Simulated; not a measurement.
# Pt4V2Y4, a composed functional: a self-consistent calculation at fixed positions

Program: an electronic-structure code (development build), plane waves with its own PAW datasets. The cell is a known structure type with other elements put in, then strained and with its atoms displaced. It was generated, and needn't be a real material.

## Input

Lengths are in Å, energies in eV and positions fractional. Keys for the starting density, mixing and convergence are left out.

```yaml
crystal:
  lattice:
    - [4.807113, 2.908691, 0.016436]
    - [4.790564, -2.88043, 0.062248]
    - [1.49842, 0.064955, -7.577411]
  atoms:
    - { symbol: Pt, position: [0.270853, 0.989242, 0.992814] }
    - { symbol: Pt, position: [0.993123, 0.730638, 0.501934] }
    - { symbol: Pt, position: [0.725136, 0.003466, 0.976083] }
    - { symbol: Pt, position: [0.022711, 0.273867, 0.480439] }
    - { symbol: V, position: [0.13896, 0.855247, 0.752411] }
    - { symbol: V, position: [0.893415, 0.159211, 0.263168] }
    - { symbol: "Y", position: [0.479687, 0.25596, 0.640009] }
    - { symbol: "Y", position: [0.814294, 0.516742, 0.853493] }
    - { symbol: "Y", position: [0.558794, 0.811499, 0.355853] }
    - { symbol: "Y", position: [0.205207, 0.533242, 0.130057] }
kpoints:
  mp_grid: { grid: [4, 4, 3], shift: [0.0, 0.0, 0.5] }
magnetization:
  spin_polarized: false
scf:
  occupations: { method: fermi_dirac }
  lower_state_search: "off"
hamiltonian:
  pseudopotentials: { kind: paw }
  xc:
    exchange: { pbe: { weight: 1.0, kappa: 0.465, mu: 0.2706 } }
    correlation: { pbe: { weight: 1.0, beta: 0.0888 } }
basis:
  ecutwfc: 420
```

## Result

- Free energy: -71531.2405 eV per cell, -7153.1241 eV per atom (its zero depends on the PAW datasets)
- Energy extrapolated to zero smearing: -71531.0295 eV per cell
- Valence electrons: 142
- k-points at the start of the run: 26
- Spin: not polarised

Electrons near each atom are the smooth valence density's integral over a sphere (radii in Å: Pt 1.40, V 1.40, Y 1.40). The spheres may overlap, only waves up to 11 Å⁻¹ are summed, and the values aren't ionic charges.

| Atom | Electrons |
|---|---|
| Pt 1 | 17.14 |
| Pt 2 | 17.19 |
| Pt 3 | 17.10 |
| Pt 4 | 17.25 |
| V 5 | 12.28 |
| V 6 | 12.37 |
| Y 7 | 8.90 |
| Y 8 | 8.92 |
| Y 9 | 8.94 |
| Y 10 | 8.92 |

Long-wave Fourier components of the smooth valence density, as its integral over the cell times exp(-iG·r), in electrons:

| h k l | d, Å | Re | Im |
|---|---|---|---|
| 0 0 1 | 7.589 | -0.53 | 1.92 |
| 1 0 0 | 4.939 | 30.6 | -1.53 |
| 0 1 0 | 4.927 | 24.9 | 2.15 |
| 1 1 0 | 4.715 | 0.82 | 0.36 |
| 1 1 1 | 4.387 | -2.46 | 1.03 |
| 1 0 1 | 4.367 | -15.4 | -4.07 |
| 0 1 1 | 4.300 | 13.1 | 4.08 |
| 0 1 -1 | 3.983 | 26.7 | 2.37 |
| 1 0 -1 | 3.944 | -24.3 | 1.49 |
| 0 0 2 | 3.794 | 26.7 | 9.53 |
| 1 1 -1 | 3.708 | 9.51 | -2.20 |
| 1 1 2 | 3.268 | -1.34 | -1.73 |
| 1 0 2 | 3.184 | -7.06 | 2.46 |
| 0 1 2 | 3.136 | 4.75 | 8.10 |

This state isn't known to be the ground state.
